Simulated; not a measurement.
# Br4Mn, a composed functional: a self-consistent calculation at fixed positions

Program: an electronic-structure code (development build), plane waves with its own PAW datasets. The system is an isolated atom, molecule or cluster in a periodic box.

## Input

Lengths are in Å, energies in eV and positions fractional. Keys for the starting density, mixing and convergence are left out.

```yaml
crystal:
  lattice:
    - [14.22841, 0.0, 0.0]
    - [0.0, 13.803162, 0.0]
    - [0.0, 0.0, 12.863977]
  atoms:
    - { symbol: Br, position: [0.427670579, 0.638576811, 0.612189723] }
    - { symbol: Mn, position: [0.478570805, 0.502796128, 0.511116026], spin: 4.5 }
    - { symbol: Br, position: [0.350621235, 0.517627258, 0.387810277] }
    - { symbol: Br, position: [0.534136158, 0.361423189, 0.409548446] }
    - { symbol: Br, position: [0.649378765, 0.551700107, 0.55430057] }
kpoints:
  mp_grid: { grid: [1, 1, 1], shift: [0.0, 0.0, 0.0] }
magnetization:
  spin_polarized: true
scf:
  occupations: { method: gaussian, width: 0.0229 }
hamiltonian:
  pseudopotentials: { kind: paw }
  xc: { exchange: r2scan, correlation: pbe }
basis:
  ecutwfc: 500
```

## Result

- Free energy: -15075.3688 eV per cell, -3015.0738 eV per atom (its zero depends on the PAW datasets)
- Energy extrapolated to zero smearing: -15075.3688 eV per cell
- Valence electrons: 43
- k-points at the start of the run: 1
- Spin: collinear
- Total spin moment of the cell: about 5.0 μB

Electrons near each atom are the smooth valence density's integral over a sphere (radii in Å: Br 1.40, Mn 1.40). The spheres may overlap, only waves up to 11 Å⁻¹ are summed, and the values aren't ionic charges. The spin moments are the program's own, from other spheres that don't overlap.

| Atom | Electrons | Spin moment, μB |
|---|---|---|
| Br 1 | 6.03 | 0.11 |
| Mn 2 | 13.97 | 3.82 |
| Br 3 | 6.01 | 0.12 |
| Br 4 | 5.99 | 0.13 |
| Br 5 | 5.95 | 0.18 |

Long-wave Fourier components of the smooth valence density, as its integral over the cell times exp(-iG·r), in electrons:

| h k l | d, Å | Re | Im |
|---|---|---|---|
| 1 0 0 | 14.228 | -35.0 | -3.44 |
| 0 1 0 | 13.803 | -36.3 | 3.18 |
| 0 0 1 | 12.864 | -36.6 | -0.40 |
| 1 1 0 | 9.907 | 31.5 | 1.51 |
| 1 -1 0 | 9.907 | 27.1 | 4.60 |
| 1 0 1 | 9.542 | 27.7 | 1.84 |
| 1 0 -1 | 9.542 | 32.6 | 2.04 |
| 0 1 1 | 9.411 | 25.2 | -1.65 |
| 0 1 -1 | 9.411 | 37.4 | -3.03 |
| 1 1 1 | 7.849 | -18.6 | -0.88 |
| 1 1 -1 | 7.849 | -35.5 | -0.65 |
| 1 -1 1 | 7.849 | -26.6 | -2.78 |
| 1 -1 -1 | 7.849 | -21.9 | -2.80 |
| 2 0 0 | 7.114 | 18.6 | 5.80 |

This state isn't known to be the ground state.
